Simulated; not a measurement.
# YCd, HSE06: a self-consistent calculation at fixed positions

Program: an electronic-structure code (development build), plane waves with its own PAW datasets. The cell is a known structure type with other elements put in, at an estimated volume. It was generated, and needn't be a real material.

## Input

Lengths are in Å, energies in eV and positions fractional. Keys for the starting density, mixing and convergence are left out.

```yaml
crystal:
  lattice:
    - [4.03767, 0.0, 0.0]
    - [0.0, 4.03767, 0.0]
    - [0.0, 0.0, 4.03767]
  atoms:
    - { symbol: "Y", position: [0.0, 0.0, 0.0] }
    - { symbol: Cd, position: [0.5, 0.5, 0.5] }
kpoints:
  mp_grid: { grid: [3, 3, 3], shift: [0, 0, 0] }
magnetization:
  spin_polarized: false
scf:
  occupations: { method: fermi_dirac }
hamiltonian:
  pseudopotentials: { kind: paw }
  xc: hse06
basis:
  ecutwfc: 420
```

## Result

The hybrid ran on the mesh above. Its free energy and density were then corrected to a 5×5×5 mesh, by adding the change that a PBE run showed between the two meshes.

- Free energy: -12109.5948 eV per cell, -6054.7974 eV per atom (its zero depends on the PAW datasets)
- Valence electrons: 31
- k-points at the start of the run: 4
- Spin: not polarised

Electrons near each atom are the smooth valence density's integral over a sphere (radii in Å: Y 1.40, Cd 1.40). The spheres may overlap, only waves up to 11 Å⁻¹ are summed, and the values aren't ionic charges.

| Atom | Electrons |
|---|---|
| Y 1 | 8.60 |
| Cd 2 | 18.67 |

Long-wave Fourier components of the smooth valence density, as its integral over the cell times exp(-iG·r), in electrons:

| h k l | d, Å | Re | Im |
|---|---|---|---|
| 0 0 1 | 4.038 | -9.09 | 0.00 |
| 0 1 0 | 4.038 | -9.09 | 0.00 |
| 1 0 0 | 4.038 | -9.09 | 0.00 |
| 0 1 1 | 2.855 | 17.8 | 0.00 |
| 0 1 -1 | 2.855 | 17.8 | 0.00 |
| 1 0 1 | 2.855 | 17.8 | 0.00 |
| 1 0 -1 | 2.855 | 17.8 | 0.00 |
| 1 1 0 | 2.855 | 17.8 | 0.00 |
| 1 -1 0 | 2.855 | 17.8 | 0.00 |
| 1 1 1 | 2.331 | -7.08 | 0.00 |
| 1 1 -1 | 2.331 | -7.08 | 0.00 |
| 1 -1 1 | 2.331 | -7.08 | 0.00 |
| 1 -1 -1 | 2.331 | -7.08 | 0.00 |
| 0 0 2 | 2.019 | 12.3 | 0.00 |

This state isn't known to be the ground state.
